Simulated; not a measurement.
# Ho3Au3Ge3, PBE: a self-consistent calculation at fixed positions

Program: an electronic-structure code (development build), plane waves with its own PAW datasets. The cell is a known structure type with other elements put in, at an estimated volume. It was generated, and needn't be a real material.

## Input

Lengths are in Å, energies in eV and positions fractional. Keys for the starting density, mixing and convergence are left out.

```yaml
crystal:
  lattice:
    - [7.101451, 0.0, 0.0]
    - [-3.550726, 6.150038, 0.0]
    - [0.0, 0.0, 4.19541]
  atoms:
    - { symbol: Ho, position: [0.5828, 0.0, 0.0] }
    - { symbol: Ho, position: [0.4172, 0.4172, 0.0] }
    - { symbol: Ho, position: [0.0, 0.5828, 0.0] }
    - { symbol: Au, position: [0.3333, 0.6667, 0.5] }
    - { symbol: Au, position: [0.6667, 0.3333, 0.5] }
    - { symbol: Au, position: [0.0, 0.0, 0.0] }
    - { symbol: Ge, position: [0.2459, 0.0, 0.5] }
    - { symbol: Ge, position: [0.7541, 0.7541, 0.5] }
    - { symbol: Ge, position: [0.0, 0.2459, 0.5] }
kpoints:
  mp_grid: { grid: [3, 3, 4], shift: [0.0, 0.0, 0.0] }
magnetization:
  spin_polarized: false
scf:
  occupations: { method: fermi_dirac }
  lower_state_search: "off"
hamiltonian:
  pseudopotentials: { kind: paw }
  xc: pbe
basis:
  ecutwfc: 420
```

## Result

- Free energy: -86289.8094 eV per cell, -9587.7566 eV per atom (its zero depends on the PAW datasets)
- Energy extrapolated to zero smearing: -86288.7719 eV per cell
- Valence electrons: 162
- k-points at the start of the run: 12
- Spin: not polarised

Electrons near each atom are the smooth valence density's integral over a sphere (radii in Å: Ho 1.40, Au 1.40, Ge 1.40). The spheres may overlap, only waves up to 11 Å⁻¹ are summed, and the values aren't ionic charges.

| Atom | Electrons |
|---|---|
| Ho 1 | 19.01 |
| Ho 2 | 19.01 |
| Ho 3 | 19.01 |
| Au 4 | 18.04 |
| Au 5 | 18.04 |
| Au 6 | 18.01 |
| Ge 7 | 12.93 |
| Ge 8 | 12.93 |
| Ge 9 | 12.93 |

Long-wave Fourier components of the smooth valence density, as its integral over the cell times exp(-iG·r), in electrons:

| h k l | d, Å | Re | Im |
|---|---|---|---|
| 0 1 0 | 6.150 | -0.38 | 0.00 |
| 1 0 0 | 6.150 | -0.38 | 0.00 |
| 1 -1 0 | 6.150 | -0.40 | 0.00 |
| 0 0 1 | 4.195 | 0.34 | 0.00 |
| 1 1 0 | 3.551 | 11.5 | 7.44 |
| 1 -2 0 | 3.551 | 11.5 | 7.44 |
| 2 -1 0 | 3.551 | 11.5 | -7.44 |
| 0 1 1 | 3.466 | 4.36 | 0.00 |
| 0 1 -1 | 3.466 | 4.36 | 0.00 |
| 1 0 1 | 3.466 | 4.36 | 0.00 |
| 1 0 -1 | 3.466 | 4.36 | 0.00 |
| 1 -1 1 | 3.466 | 4.37 | 0.00 |
| 1 -1 -1 | 3.466 | 4.37 | 0.00 |
| 0 2 0 | 3.075 | 17.9 | 0.00 |

This state isn't known to be the ground state.
